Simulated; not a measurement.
# La2Al2O6, a composed functional: a self-consistent calculation at fixed positions

Program: an electronic-structure code (development build), plane waves with its own PAW datasets. The cell is strained, with displaced atoms. It was generated, and needn't be a real material.

## Input

Lengths are in Å, energies in eV and positions fractional. Keys for the starting density, mixing and convergence are left out.

```yaml
crystal:
  lattice:
    - [2.753024, 1.528827, 4.303068]
    - [-2.628158, 1.475168, 4.245386]
    - [0.015963, -3.179344, 4.336425]
  atoms:
    - { symbol: La, position: [0.247297, 0.237758, 0.324662] }
    - { symbol: La, position: [0.777085, 0.749333, 0.723127] }
    - { symbol: Al, position: [0.010464, 0.958631, 0.021754] }
    - { symbol: Al, position: [0.501609, 0.498712, 0.527576] }
    - { symbol: O, position: [0.758104, 0.693591, 0.281741] }
    - { symbol: O, position: [0.229187, 0.727772, 0.743085] }
    - { symbol: O, position: [0.780137, 0.264465, 0.722183] }
    - { symbol: O, position: [0.249838, 0.245313, 0.752619] }
    - { symbol: O, position: [0.758074, 0.252778, 0.268781] }
    - { symbol: O, position: [0.294115, 0.777543, 0.186779] }
kpoints:
  mp_grid: { grid: [4, 4, 4], shift: [0.5, 0.5, 0.5] }
magnetization:
  spin_polarized: false
scf:
  occupations: { method: gaussian, width: 0.0113 }
  lower_state_search: "off"
hamiltonian:
  pseudopotentials: { kind: paw }
  xc: { exchange: r2scan, correlation: pbesol }
basis:
  ecutwfc: 500
```

## Result

- Free energy: -17072.8671 eV per cell, -1707.2867 eV per atom (its zero depends on the PAW datasets)
- Energy extrapolated to zero smearing: -17072.8671 eV per cell
- Valence electrons: 64
- k-points at the start of the run: 32
- Spin: not polarised

Electrons near each atom are the smooth valence density's integral over a sphere (radii in Å: La 1.40, Al 1.40, O 0.95). The spheres may overlap, only waves up to 11 Å⁻¹ are summed, and the values aren't ionic charges.

| Atom | Electrons |
|---|---|
| La 1 | 8.27 |
| La 2 | 8.21 |
| Al 3 | 3.68 |
| Al 4 | 4.90 |
| O 5 | 5.93 |
| O 6 | 5.94 |
| O 7 | 5.89 |
| O 8 | 5.88 |
| O 9 | 5.82 |
| O 10 | 5.86 |

Long-wave Fourier components of the smooth valence density, as the integral over the cell of the density times exp(-iG·r), in electrons:

| h k l | d, Å | Re | Im |
|---|---|---|---|
| 0 0 1 | 4.437 | -4.81 | 1.08 |
| 1 0 0 | 4.428 | 2.00 | -0.02 |
| 0 1 0 | 4.307 | -1.70 | -0.20 |
| 1 1 1 | 4.293 | -0.49 | -0.45 |
| 1 0 1 | 3.815 | 1.26 | 0.20 |
| 0 1 1 | 3.789 | 1.45 | 3.33 |
| 1 1 0 | 3.737 | 0.51 | -3.77 |
| 1 0 -1 | 2.723 | -3.09 | -5.09 |
| 1 -1 0 | 2.690 | -1.84 | -1.63 |
| 1 1 2 | 2.687 | -1.94 | -4.45 |
| 0 1 -1 | 2.675 | -0.66 | 3.16 |
| 2 1 1 | 2.664 | -1.95 | 1.40 |
| 1 2 1 | 2.603 | -1.20 | -5.61 |
| 0 1 2 | 2.312 | 5.31 | -0.10 |

This state isn't known to be the ground state.
